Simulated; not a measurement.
# TmRh2Ge2, r2SCAN: a self-consistent calculation at fixed positions

Program: an electronic-structure code (development build), plane waves with its own PAW datasets. The cell is strained, with displaced atoms. It was generated, and needn't be a real material.

## Input

Lengths are in Å, energies in eV and positions fractional. Keys for the starting density, mixing and convergence are left out.

```yaml
crystal:
  lattice:
    - [-0.05364, 4.164524, 0.045171]
    - [4.14373, -0.05364, 0.033257]
    - [2.00359, 1.999137, -5.094778]
  atoms:
    - { symbol: Tm, position: [0.987541, 0.011689, 0.012435], spin: 2.0 }
    - { symbol: Rh, position: [0.751453, 0.248425, 0.521049], spin: 1.0 }
    - { symbol: Rh, position: [0.218356, 0.707709, 0.516737], spin: 1.0 }
    - { symbol: Ge, position: [0.353178, 0.382772, 0.241932], spin: 0.0 }
    - { symbol: Ge, position: [0.651823, 0.599364, 0.723307], spin: 0.0 }
kpoints:
  mp_grid: { grid: [5, 5, 4], shift: [0.5, 0.0, 0.0] }
magnetization:
  spin_polarized: true
scf:
  occupations: { method: cold, width: 0.0185 }
hamiltonian:
  pseudopotentials: { kind: paw }
  xc: r2scan
basis:
  ecutwfc: 500
```

## Result

- Free energy: -34362.5829 eV per cell, -6872.5166 eV per atom (its zero depends on the PAW datasets)
- Energy extrapolated to zero smearing: -34362.5830 eV per cell
- Valence electrons: 85
- k-points at the start of the run: 51
- Spin: collinear
- Total spin moment of the cell: about 1.6 μB

Electrons near each atom are the smooth valence density's integral over a sphere (radii in Å: Tm 1.40, Rh 1.40, Ge 1.40). The spheres may overlap, only waves up to 11 Å⁻¹ are summed, and the values aren't ionic charges. The spin moments are the program's own, from other spheres that don't overlap.

| Atom | Electrons | Spin moment, μB |
|---|---|---|
| Tm 1 | 20.75 | 1.54 |
| Rh 2 | 16.69 | 0.01 |
| Rh 3 | 16.61 | 0.01 |
| Ge 4 | 13.32 | 0.00 |
| Ge 5 | 13.91 | 0.00 |

Long-wave Fourier components of the smooth valence density, as its integral over the cell times exp(-iG·r), in electrons:

| h k l | d, Å | Re | Im |
|---|---|---|---|
| 0 0 1 | 5.133 | -10.5 | 1.73 |
| 1 0 0 | 3.888 | 7.42 | 1.84 |
| 0 1 0 | 3.864 | -2.57 | -2.75 |
| 1 0 1 | 3.828 | -2.09 | -1.49 |
| 0 1 1 | 3.820 | 8.55 | -4.71 |
| 1 -1 0 | 2.975 | 12.6 | 1.92 |
| 1 1 1 | 2.899 | 14.0 | -0.60 |
| 1 0 -1 | 2.672 | 27.7 | 0.00 |
| 0 1 -1 | 2.660 | 28.8 | -0.02 |
| 0 1 2 | 2.617 | 25.6 | 1.10 |
| 1 0 2 | 2.615 | 28.7 | 0.97 |
| 1 -1 -1 | 2.579 | 27.0 | 5.69 |
| 1 -1 1 | 2.570 | 35.9 | -1.79 |
| 0 0 2 | 2.566 | 14.7 | -10.4 |

This state isn't known to be the ground state. An open f shell has many self-consistent states, and a run often ends in a higher one.
